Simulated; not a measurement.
# Ba2Ti2O6, r2SCAN +U: a self-consistent calculation at fixed positions

Program: an electronic-structure code (development build), plane waves with its own PAW datasets. The cell matches entry 2100862 of the Crystallography Open Database, at 0.976 times its volume per atom.

## Input

Lengths are in Å, energies in eV and positions fractional. Keys for the starting density, mixing and convergence are left out.

```yaml
crystal:
  lattice:
    - [3.97300991, 0.0, 3.97300991]
    - [0.0, 3.97300991, 0.0]
    - [3.97300991, 0.0, -3.97300991]
  atoms:
    - { symbol: Ba, position: [0.0, 0.5, 0.5] }
    - { symbol: Ba, position: [0.5, 0.5, 0.0] }
    - { symbol: Ti, position: [0.0, 0.0, 0.0] }
    - { symbol: Ti, position: [0.5, 0.0, 0.5] }
    - { symbol: O, position: [0.25, 0.0, 0.25] }
    - { symbol: O, position: [0.75, 0.0, 0.75] }
    - { symbol: O, position: [0.0, 0.5, 0.0] }
    - { symbol: O, position: [0.5, 0.5, 0.5] }
    - { symbol: O, position: [0.25, 0.0, 0.75] }
    - { symbol: O, position: [0.75, 0.0, 0.25] }
kpoints:
  mp_grid: { grid: [3, 5, 3], shift: [0.0, 0.5, 0.0] }
magnetization:
  spin_polarized: false
scf:
  occupations: { method: fermi_dirac, width: 0.0397 }
hamiltonian:
  pseudopotentials: { kind: paw }
  xc: r2scan
  hubbard:
    projectors: all-electron-ortho-atomic
    sites: [{ species: Ti, l: d, u_eff: 3.46 }]
basis:
  ecutwfc: 500
```

## Result

- Free energy: -20361.6934 eV per cell, -2036.1693 eV per atom (its zero depends on the PAW datasets)
- Energy extrapolated to zero smearing: -20361.6934 eV per cell
- Valence electrons: 80
- k-points at the start of the run: 9
- Spin: not polarised

Electrons near each atom are the smooth valence density's integral over a sphere (radii in Å: Ba 1.40, Ti 1.40, O 0.95). The spheres may overlap, only waves up to 11 Å⁻¹ are summed, and the values aren't ionic charges.

| Atom | Electrons |
|---|---|
| Ba 1 | 7.46 |
| Ba 2 | 7.46 |
| Ti 3 | 11.66 |
| Ti 4 | 11.66 |
| O 5 | 5.78 |
| O 6 | 5.78 |
| O 7 | 5.78 |
| O 8 | 5.78 |
| O 9 | 5.78 |
| O 10 | 5.78 |

Eigenvalues of the Hubbard occupation matrices (for one spin):

- Ti 3 3d: 0.17 0.17 0.17 0.29 0.29
- Ti 4 3d: 0.17 0.17 0.17 0.29 0.29

Long-wave Fourier components of the smooth valence density, as its integral over the cell times exp(-iG·r), in electrons:

| h k l | d, Å | Re | Im |
|---|---|---|---|
| 1 0 1 | 3.973 | 16.9 | 0.00 |
| 0 1 0 | 3.973 | 16.9 | 0.00 |
| 1 0 -1 | 3.973 | 16.9 | 0.00 |
| 1 1 1 | 2.809 | 10.7 | 0.00 |
| 1 -1 1 | 2.809 | 10.7 | 0.00 |
| 2 0 0 | 2.809 | 10.7 | 0.00 |
| 0 0 2 | 2.809 | 10.7 | 0.00 |
| 1 1 -1 | 2.809 | 10.7 | 0.00 |
| 1 -1 -1 | 2.809 | 10.7 | 0.00 |
| 0 1 2 | 2.294 | -14.2 | 0.00 |
| 0 1 -2 | 2.294 | -14.2 | 0.00 |
| 2 1 0 | 2.294 | -14.2 | 0.00 |
| 2 -1 0 | 2.294 | -14.2 | 0.00 |
| 2 0 2 | 1.986 | 29.4 | 0.00 |

This state isn't known to be the ground state.
